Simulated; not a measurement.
# Be2C, a composed functional: a self-consistent calculation at fixed positions

Program: an electronic-structure code (development build), plane waves with its own PAW datasets. The cell is strained, with displaced atoms. It was generated, and needn't be a real material.

## Input

Lengths are in Å, energies in eV and positions fractional. Keys for the starting density, mixing and convergence are left out.

```yaml
crystal:
  lattice:
    - [-0.019297, 2.089005, 2.213772]
    - [2.281105, 0.031498, 2.162978]
    - [2.350633, 2.107739, -0.038031]
  atoms:
    - { symbol: Be, position: [0.263366, 0.307605, 0.234619] }
    - { symbol: Be, position: [0.757098, 0.753007, 0.72023] }
    - { symbol: C, position: [0.991205, 0.011289, 0.956753] }
kpoints:
  mp_grid: { grid: [4, 4, 4], shift: [0, 0, 0] }
magnetization:
  spin_polarized: false
scf:
  occupations: { method: fermi_dirac }
hamiltonian:
  pseudopotentials: { kind: paw }
  xc:
    exchange: pbe
    correlation: pbe
    exx: { coeff: 0.455, omega: 0.302 }
basis:
  ecutwfc: 420
```

## Result

The hybrid ran on the mesh above. Its free energy and density were then corrected to a 7×7×7 mesh, by adding the change that a PBE run showed between the two meshes.

- Free energy: -437.2816 eV per cell, -145.7605 eV per atom (its zero depends on the PAW datasets)
- Valence electrons: 8
- k-points at the start of the run: 36
- Spin: not polarised

Electrons near each atom are the smooth valence density's integral over a sphere (radii in Å: Be 1.31, C 1.06). The spheres may overlap, only waves up to 11 Å⁻¹ are summed, and the values aren't ionic charges.

| Atom | Electrons |
|---|---|
| Be 1 | 3.01 |
| Be 2 | 2.97 |
| C 3 | 4.13 |

Long-wave Fourier components of the smooth valence density, as its integral over the cell times exp(-iG·r), in electrons:

| h k l | d, Å | Re | Im |
|---|---|---|---|
| 0 0 1 | 2.583 | 2.01 | 0.58 |
| 1 0 0 | 2.555 | 2.06 | 0.13 |
| 1 1 1 | 2.531 | 2.14 | 0.51 |
| 0 1 0 | 2.482 | 1.82 | -0.09 |
| 0 1 1 | 2.324 | 1.26 | 0.42 |
| 1 1 0 | 2.206 | 1.23 | 0.10 |
| 1 0 1 | 2.082 | 1.02 | 0.44 |
| 1 0 -1 | 1.632 | 0.51 | -0.11 |
| 1 2 1 | 1.569 | 0.36 | 0.11 |
| 1 1 2 | 1.569 | 0.35 | 0.24 |
| 1 -1 0 | 1.533 | 0.28 | 0.03 |
| 2 1 1 | 1.519 | 0.31 | 0.14 |
| 0 1 -1 | 1.509 | 0.23 | -0.08 |
| 0 1 2 | 1.403 | 0.18 | 0.14 |

This state isn't known to be the ground state.
